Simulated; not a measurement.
# Pr2O4, PBE +U: a self-consistent calculation at fixed positions

Program: an electronic-structure code (development build), plane waves with its own PAW datasets. The cell is a known structure type with other elements put in, at an estimated volume. It was generated, and needn't be a real material.

## Input

Lengths are in Å, energies in eV and positions fractional. Keys for the starting density, mixing and convergence are left out.

```yaml
crystal:
  lattice:
    - [2.66356264, 2.66356264, 0.0]
    - [-2.66356264, 2.66356264, 0.0]
    - [0.0, 0.0, 5.32712528]
  atoms:
    - { symbol: Pr, position: [0.0, 0.0, 0.0], spin: 1.0 }
    - { symbol: Pr, position: [0.5, 0.5, 0.5], spin: 1.0 }
    - { symbol: O, position: [0.5, 0.0, 0.25] }
    - { symbol: O, position: [0.0, 0.5, 0.75] }
    - { symbol: O, position: [0.5, 0.0, 0.75] }
    - { symbol: O, position: [0.0, 0.5, 0.25] }
kpoints:
  mp_grid: { grid: [5, 5, 4], shift: [0.5, 0.5, 0.5] }
magnetization:
  spin_polarized: true
scf:
  occupations: { method: fermi_dirac, width: 0.0844 }
hamiltonian:
  pseudopotentials: { kind: paw }
  xc: pbe
  hubbard:
    projectors: all-electron-ortho-atomic
    sites: [{ species: Pr, l: f, u_eff: 6.4 }]
basis:
  ecutwfc: 420
```

## Result

- Free energy: -16142.8547 eV per cell, -2690.4758 eV per atom (its zero depends on the PAW datasets)
- Energy extrapolated to zero smearing: -16142.8546 eV per cell
- Valence electrons: 50
- k-points at the start of the run: 50 (the crystal's symmetry wasn't imposed)
- Spin: collinear
- Total spin moment of the cell: about 2.0 μB

Electrons near each atom are the smooth valence density's integral over a sphere (radii in Å: Pr 1.40, O 0.95). The spheres may overlap, only waves up to 11 Å⁻¹ are summed, and the values aren't ionic charges. The spin moments are the program's own, from other spheres that don't overlap.

| Atom | Electrons | Spin moment, μB |
|---|---|---|
| Pr 1 | 10.52 | 1.07 |
| Pr 2 | 10.52 | 1.07 |
| O 3 | 5.75 | -0.07 |
| O 4 | 5.75 | -0.07 |
| O 5 | 5.75 | -0.07 |
| O 6 | 5.75 | -0.07 |

Long-wave Fourier components of the smooth valence density, as its integral over the cell times exp(-iG·r), in electrons:

| h k l | d, Å | Re | Im |
|---|---|---|---|
| 0 1 1 | 3.076 | 11.4 | 0.00 |
| 0 1 -1 | 3.076 | 11.4 | 0.00 |
| 1 0 1 | 3.076 | 11.4 | 0.00 |
| 1 0 -1 | 3.076 | 11.4 | 0.00 |
| 0 0 2 | 2.664 | -7.74 | 0.00 |
| 1 1 0 | 2.664 | -7.76 | 0.00 |
| 1 -1 0 | 2.664 | -7.76 | 0.00 |
| 0 2 0 | 1.883 | 14.7 | 0.00 |
| 1 1 2 | 1.883 | 14.7 | 0.00 |
| 1 1 -2 | 1.883 | 14.7 | 0.00 |
| 1 -1 2 | 1.883 | 14.7 | 0.00 |
| 1 -1 -2 | 1.883 | 14.7 | 0.00 |
| 2 0 0 | 1.883 | 14.8 | 0.00 |
| 0 2 1 | 1.776 | 0.03 | 0.00 |

This state isn't known to be the ground state. An open f shell has many self-consistent states, and a run often ends in a higher one.
